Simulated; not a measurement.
# Mg2S2O7C, PBEsol: a self-consistent calculation at fixed positions

Program: an electronic-structure code (development build), plane waves with its own PAW datasets. The cell is a crystal's, with a point defect. It was generated, and needn't be a real material.

## Input

Lengths are in Å, energies in eV and positions fractional. Keys for the starting density, mixing and convergence are left out.

```yaml
crystal:
  lattice:
    - [2.628499, 3.996735, 0.013662]
    - [2.679189, -4.030015, -0.017291]
    - [0.004557, -0.025514, -6.370275]
  atoms:
    - { symbol: Mg, position: [0.014341, 0.009529, 0.995579] }
    - { symbol: Mg, position: [0.982756, 0.986547, 0.499388] }
    - { symbol: S, position: [0.362103, 0.623683, 0.756171] }
    - { symbol: S, position: [0.654553, 0.373325, 0.249835] }
    - { symbol: O, position: [0.253078, 0.749382, 0.937704] }
    - { symbol: O, position: [0.756363, 0.259143, 0.437256] }
    - { symbol: O, position: [0.757253, 0.250933, 0.058277] }
    - { symbol: O, position: [0.240151, 0.748363, 0.550849] }
    - { symbol: O, position: [0.735513, 0.757079, 0.740225] }
    - { symbol: O, position: [0.30232, 0.263569, 0.23297] }
    - { symbol: O, position: [0.779452, 0.728007, 0.255401] }
    - { symbol: C, position: [0.216222, 0.260049, 0.752133] }
kpoints:
  mp_grid: { grid: [4, 4, 3], shift: [0.5, 0.5, 0.0] }
magnetization:
  spin_polarized: false
scf:
  occupations: { method: fermi_dirac }
  lower_state_search: "off"
hamiltonian:
  pseudopotentials: { kind: paw }
  xc: pbesol
basis:
  ecutwfc: 420
```

## Result

- Free energy: -9763.0041 eV per cell, -813.5837 eV per atom (its zero depends on the PAW datasets)
- Energy extrapolated to zero smearing: -9762.9343 eV per cell
- Valence electrons: 78
- k-points at the start of the run: 24
- Spin: not polarised

Electrons near each atom are the smooth valence density's integral over a sphere (radii in Å: Mg 1.40, S 1.32, O 0.95, C 1.06). The spheres may overlap, only waves up to 11 Å⁻¹ are summed, and the values aren't ionic charges.

| Atom | Electrons |
|---|---|
| Mg 1 | 9.71 |
| Mg 2 | 9.76 |
| S 3 | 8.07 |
| S 4 | 9.13 |
| O 5 | 5.87 |
| O 6 | 5.94 |
| O 7 | 5.87 |
| O 8 | 5.70 |
| O 9 | 5.74 |
| O 10 | 5.84 |
| O 11 | 5.85 |
| C 12 | 3.90 |

Long-wave Fourier components of the smooth valence density, as its integral over the cell times exp(-iG·r), in electrons:

| h k l | d, Å | Re | Im |
|---|---|---|---|
| 0 0 1 | 6.370 | 0.20 | -2.10 |
| 0 1 0 | 4.453 | 9.49 | 2.18 |
| 1 0 0 | 4.402 | 11.9 | 2.62 |
| 1 -1 0 | 4.013 | 12.1 | -1.31 |
| 0 1 1 | 3.659 | -13.2 | -0.91 |
| 0 1 -1 | 3.640 | 13.5 | -3.68 |
| 1 0 -1 | 3.627 | -10.4 | -3.19 |
| 1 0 1 | 3.616 | 9.25 | -1.69 |
| 1 -1 -1 | 3.408 | 9.40 | 1.21 |
| 1 -1 1 | 3.384 | -9.04 | -0.81 |
| 0 0 2 | 3.185 | 7.06 | 0.17 |
| 1 1 0 | 2.654 | 19.0 | 1.12 |
| 0 1 2 | 2.597 | 15.3 | -1.58 |
| 1 0 -2 | 2.584 | 16.1 | -2.92 |

This state isn't known to be the ground state.
